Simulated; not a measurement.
# Ti4Sn2, PBE0: a self-consistent calculation at fixed positions

Program: an electronic-structure code (development build), plane waves with its own PAW datasets. The cell is strained, with displaced atoms. It was generated, and needn't be a real material.

## Input

Lengths are in Å, energies in eV and positions fractional. Keys for the starting density, mixing and convergence are left out.

```yaml
crystal:
  lattice:
    - [4.677115, 0.002349, 0.01536]
    - [-2.336523, 4.046937, -0.009492]
    - [0.018817, -0.002563, 5.732662]
  atoms:
    - { symbol: Ti, position: [0.461695, 0.698596, 0.765719] }
    - { symbol: Ti, position: [0.633379, 0.257167, 0.270462] }
    - { symbol: Sn, position: [0.214748, 0.611339, 0.219029] }
    - { symbol: Sn, position: [0.654621, 0.335876, 0.744443] }
    - { symbol: Ti, position: [0.03269, 0.978868, 0.014153] }
    - { symbol: Ti, position: [0.995715, 0.951603, 0.526066] }
kpoints:
  mp_grid: { grid: [3, 3, 2], shift: [0, 0, 0] }
magnetization:
  spin_polarized: false
scf:
  occupations: { method: fermi_dirac }
hamiltonian:
  pseudopotentials: { kind: paw }
  xc: pbe0
basis:
  ecutwfc: 420
```

## Result

The hybrid ran on the mesh above. Its free energy and density were then corrected to a 5×5×3 mesh, by adding the change that a PBE run showed between the two meshes.

- Free energy: -22051.0364 eV per cell, -3675.1727 eV per atom (its zero depends on the PAW datasets)
- Valence electrons: 76
- k-points at the start of the run: 10
- Spin: not polarised

Electrons near each atom are the smooth valence density's integral over a sphere (radii in Å: Ti 1.40, Sn 1.40). The spheres may overlap, only waves up to 11 Å⁻¹ are summed, and the values aren't ionic charges.

| Atom | Electrons |
|---|---|
| Ti 1 | 11.19 |
| Ti 2 | 11.01 |
| Sn 3 | 12.69 |
| Sn 4 | 12.73 |
| Ti 5 | 10.96 |
| Ti 6 | 10.90 |

Long-wave Fourier components of the smooth valence density, as its integral over the cell times exp(-iG·r), in electrons:

| h k l | d, Å | Re | Im |
|---|---|---|---|
| 0 0 1 | 5.733 | 1.66 | 1.03 |
| 1 0 0 | 4.052 | -0.50 | 1.47 |
| 0 1 0 | 4.048 | 1.21 | 1.30 |
| 1 -1 0 | 4.048 | -0.92 | -5.86 |
| 1 0 1 | 3.317 | -8.06 | -13.5 |
| 1 -1 1 | 3.316 | -0.32 | 12.4 |
| 0 1 -1 | 3.308 | 1.28 | 1.29 |
| 0 1 1 | 3.305 | -3.28 | 2.34 |
| 1 0 -1 | 3.300 | 8.83 | 4.00 |
| 1 -1 -1 | 3.297 | -0.75 | -7.73 |
| 0 0 2 | 2.866 | -15.5 | -3.83 |
| 1 -1 2 | 2.346 | 21.5 | -4.49 |
| 1 0 2 | 2.346 | 19.5 | -8.59 |
| 0 1 -2 | 2.340 | 18.2 | 5.31 |

This state isn't known to be the ground state.
